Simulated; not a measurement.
# Sr6FeSn, PBE: a self-consistent calculation at fixed positions

Program: an electronic-structure code (development build), plane waves with its own PAW datasets. The cell is a known structure type with other elements put in, at an estimated volume. It was generated, and needn't be a real material.

## Input

Lengths are in Å, energies in eV and positions fractional. Keys for the starting density, mixing and convergence are left out.

```yaml
crystal:
  lattice:
    - [6.948012, 0.0, 0.0]
    - [-3.474006, 6.017163, 0.0]
    - [-3.474006, 2.005721, 6.180263]
  atoms:
    - { symbol: Sr, position: [0.421, 0.981, 0.249] }
    - { symbol: Sr, position: [0.019, 0.191, 0.249] }
    - { symbol: Sr, position: [0.809, 0.579, 0.249] }
    - { symbol: Sr, position: [0.579, 0.019, 0.751] }
    - { symbol: Sr, position: [0.981, 0.809, 0.751] }
    - { symbol: Sr, position: [0.191, 0.421, 0.751] }
    - { symbol: Fe, position: [0.5, 0.5, 0.5] }
    - { symbol: Sn, position: [0.0, 0.0, 0.0] }
kpoints:
  mp_grid: { grid: [3, 3, 3], shift: [0.0, 0.0, 0.0] }
magnetization:
  spin_polarized: false
scf:
  occupations: { method: fermi_dirac }
  lower_state_search: "off"
hamiltonian:
  pseudopotentials: { kind: paw }
  xc: pbe
basis:
  ecutwfc: 420
```

## Result

- Free energy: -31760.8836 eV per cell, -3970.1105 eV per atom (its zero depends on the PAW datasets)
- Energy extrapolated to zero smearing: -31760.6697 eV per cell
- Valence electrons: 90
- k-points at the start of the run: 6
- Spin: not polarised

Electrons near each atom are the smooth valence density's integral over a sphere (radii in Å: Sr 1.40, Fe 1.40, Sn 1.40). The spheres may overlap, only waves up to 11 Å⁻¹ are summed, and the values aren't ionic charges.

| Atom | Electrons |
|---|---|
| Sr 1 | 8.22 |
| Sr 2 | 8.22 |
| Sr 3 | 8.22 |
| Sr 4 | 8.22 |
| Sr 5 | 8.22 |
| Sr 6 | 8.22 |
| Fe 7 | 15.20 |
| Sn 8 | 13.06 |

Long-wave Fourier components of the smooth valence density, as its integral over the cell times exp(-iG·r), in electrons:

| h k l | d, Å | Re | Im |
|---|---|---|---|
| 0 0 1 | 6.180 | -2.30 | 0.00 |
| 0 1 0 | 5.723 | 4.73 | 0.00 |
| 1 0 0 | 5.723 | 4.73 | 0.00 |
| 1 -1 -1 | 5.723 | 4.73 | 0.00 |
| 0 1 1 | 5.047 | 20.9 | 0.00 |
| 1 0 -1 | 5.047 | 20.9 | 0.00 |
| 1 -1 0 | 5.047 | 20.9 | 0.00 |
| 0 1 -1 | 3.672 | 26.1 | 0.00 |
| 1 0 1 | 3.672 | 26.1 | 0.00 |
| 1 -1 -2 | 3.672 | 26.1 | 0.00 |
| 1 1 0 | 3.474 | 7.46 | 0.00 |
| 1 -2 -1 | 3.474 | 7.46 | 0.00 |
| 2 -1 -1 | 3.474 | 7.46 | 0.00 |
| 0 1 2 | 3.157 | -7.67 | 0.00 |

This state isn't known to be the ground state.
